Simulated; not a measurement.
# Br2N2Nd2, r2SCAN: a self-consistent calculation at fixed positions

Program: an electronic-structure code (development build), plane waves with its own PAW datasets. The cell is a known structure type with other elements put in, then strained and with its atoms displaced. It was generated, and needn't be a real material.

## Input

Lengths are in Å, energies in eV and positions fractional. Keys for the starting density, mixing and convergence are left out.

```yaml
crystal:
  lattice:
    - [4.381398, -0.004421, -0.010416]
    - [-0.003824, 3.833011, -0.015372]
    - [-0.021872, -0.037316, 9.261321]
  atoms:
    - { symbol: Br, position: [0.249688, 0.232026, 0.329748] }
    - { symbol: Br, position: [0.736032, 0.783976, 0.663523] }
    - { symbol: "N", position: [0.261147, 0.245348, 0.956561] }
    - { symbol: "N", position: [0.725966, 0.758936, 0.030179] }
    - { symbol: Nd, position: [0.249548, 0.749236, 0.102876] }
    - { symbol: Nd, position: [0.730793, 0.246391, 0.897958] }
kpoints:
  mp_grid: { grid: [4, 5, 2], shift: [0.0, 0.5, 0.5] }
magnetization:
  spin_polarized: false
scf:
  occupations: { method: fermi_dirac }
  lower_state_search: standard
hamiltonian:
  pseudopotentials: { kind: paw }
  xc: r2scan
basis:
  ecutwfc: 500
```

## Result

- Free energy: -21050.0508 eV per cell, -3508.3418 eV per atom (its zero depends on the PAW datasets)
- Energy extrapolated to zero smearing: -21049.8069 eV per cell
- Valence electrons: 52
- k-points at the start of the run: 20
- Spin: not polarised

Electrons near each atom are the smooth valence density's integral over a sphere (radii in Å: Br 1.40, N 1.02, Nd 1.40). The spheres may overlap, only waves up to 11 Å⁻¹ are summed, and the values aren't ionic charges.

| Atom | Electrons |
|---|---|
| Br 1 | 6.11 |
| Br 2 | 6.09 |
| N 3 | 4.88 |
| N 4 | 4.90 |
| Nd 5 | 11.69 |
| Nd 6 | 11.78 |

Long-wave Fourier components of the smooth valence density, as its integral over the cell times exp(-iG·r), in electrons:

| h k l | d, Å | Re | Im |
|---|---|---|---|
| 0 0 1 | 9.261 | 23.2 | 0.23 |
| 0 0 2 | 4.630 | 8.44 | 0.41 |
| 1 0 0 | 4.381 | -2.49 | -0.13 |
| 1 0 -1 | 3.968 | 14.2 | 0.79 |
| 1 0 1 | 3.953 | -17.3 | -1.05 |
| 0 1 0 | 3.833 | 1.87 | -0.06 |
| 0 1 -1 | 3.552 | -4.82 | -0.49 |
| 0 1 1 | 3.531 | 4.51 | 0.38 |
| 1 0 -2 | 3.190 | 3.88 | 1.06 |
| 1 0 2 | 3.175 | -5.61 | 0.04 |
| 0 0 3 | 3.087 | 6.90 | 1.11 |
| 0 1 -2 | 2.964 | -20.3 | 0.54 |
| 0 1 2 | 2.941 | 19.7 | 0.32 |
| 1 -1 0 | 2.888 | -0.44 | 0.27 |

This state isn't known to be the ground state.
